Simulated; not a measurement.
# Ca2Pt2O6, PBE0: a self-consistent calculation at fixed positions

Program: an electronic-structure code (development build), plane waves with its own PAW datasets. The cell is strained, with displaced atoms. It was generated, and needn't be a real material.

## Input

Lengths are in Å, energies in eV and positions fractional. Keys for the starting density, mixing and convergence are left out.

```yaml
crystal:
  lattice:
    - [3.088355, -0.007765, -0.01316]
    - [1.556498, -4.930389, 0.021188]
    - [0.030944, 0.041152, -7.223964]
  atoms:
    - { symbol: Ca, position: [0.253684, 0.478921, 0.722628] }
    - { symbol: Ca, position: [0.709275, 0.506029, 0.246216] }
    - { symbol: Pt, position: [0.025686, 0.978955, 0.013232] }
    - { symbol: Pt, position: [0.969096, 0.023172, 0.493369] }
    - { symbol: O, position: [0.917627, 0.157411, 0.741483] }
    - { symbol: O, position: [0.058014, 0.852995, 0.239226] }
    - { symbol: O, position: [0.629306, 0.733459, 0.963615] }
    - { symbol: O, position: [0.381612, 0.247355, 0.459319] }
    - { symbol: O, position: [0.410243, 0.234369, 0.043968] }
    - { symbol: O, position: [0.621197, 0.730971, 0.531804] }
kpoints:
  mp_grid: { grid: [4, 2, 2], shift: [0, 0, 0] }
magnetization:
  spin_polarized: false
scf:
  occupations: { method: fermi_dirac }
hamiltonian:
  pseudopotentials: { kind: paw }
  xc: pbe0
basis:
  ecutwfc: 420
```

## Result

The hybrid ran on the mesh above. Its free energy and density were then corrected to a 6×4×3 mesh, by adding the change that a PBE run showed between the two meshes.

- Free energy: -32083.2588 eV per cell, -3208.3259 eV per atom (its zero depends on the PAW datasets)
- Valence electrons: 92
- k-points at the start of the run: 12
- Spin: not polarised

Electrons near each atom are the smooth valence density's integral over a sphere (radii in Å: Ca 1.40, Pt 1.40, O 0.95). The spheres may overlap, only waves up to 11 Å⁻¹ are summed, and the values aren't ionic charges.

| Atom | Electrons |
|---|---|
| Ca 1 | 8.75 |
| Ca 2 | 8.69 |
| Pt 3 | 17.96 |
| Pt 4 | 17.76 |
| O 5 | 5.82 |
| O 6 | 5.98 |
| O 7 | 5.78 |
| O 8 | 5.89 |
| O 9 | 5.76 |
| O 10 | 5.70 |

Long-wave Fourier components of the smooth valence density, as the integral over the cell of the density times exp(-iG·r), in electrons:

| h k l | d, Å | Re | Im |
|---|---|---|---|
| 0 0 1 | 7.223 | -1.27 | -2.66 |
| 0 1 0 | 4.926 | 19.0 | -1.16 |
| 0 1 -1 | 4.092 | -3.30 | 6.47 |
| 0 1 1 | 4.048 | 6.40 | 2.15 |
| 0 0 2 | 3.612 | 19.3 | -4.63 |
| 1 1 0 | 2.951 | 17.9 | 0.41 |
| 1 0 0 | 2.943 | 13.7 | 1.71 |
| 0 1 -2 | 2.929 | 25.6 | 0.43 |
| 0 1 2 | 2.897 | 25.0 | 1.40 |
| 1 1 1 | 2.737 | -2.71 | -3.49 |
| 1 0 1 | 2.736 | 3.70 | -1.68 |
| 1 1 -1 | 2.727 | 3.19 | 1.35 |
| 1 0 -1 | 2.714 | -4.05 | -2.11 |
| 0 2 0 | 2.463 | 7.91 | -1.77 |

This state isn't known to be the ground state.
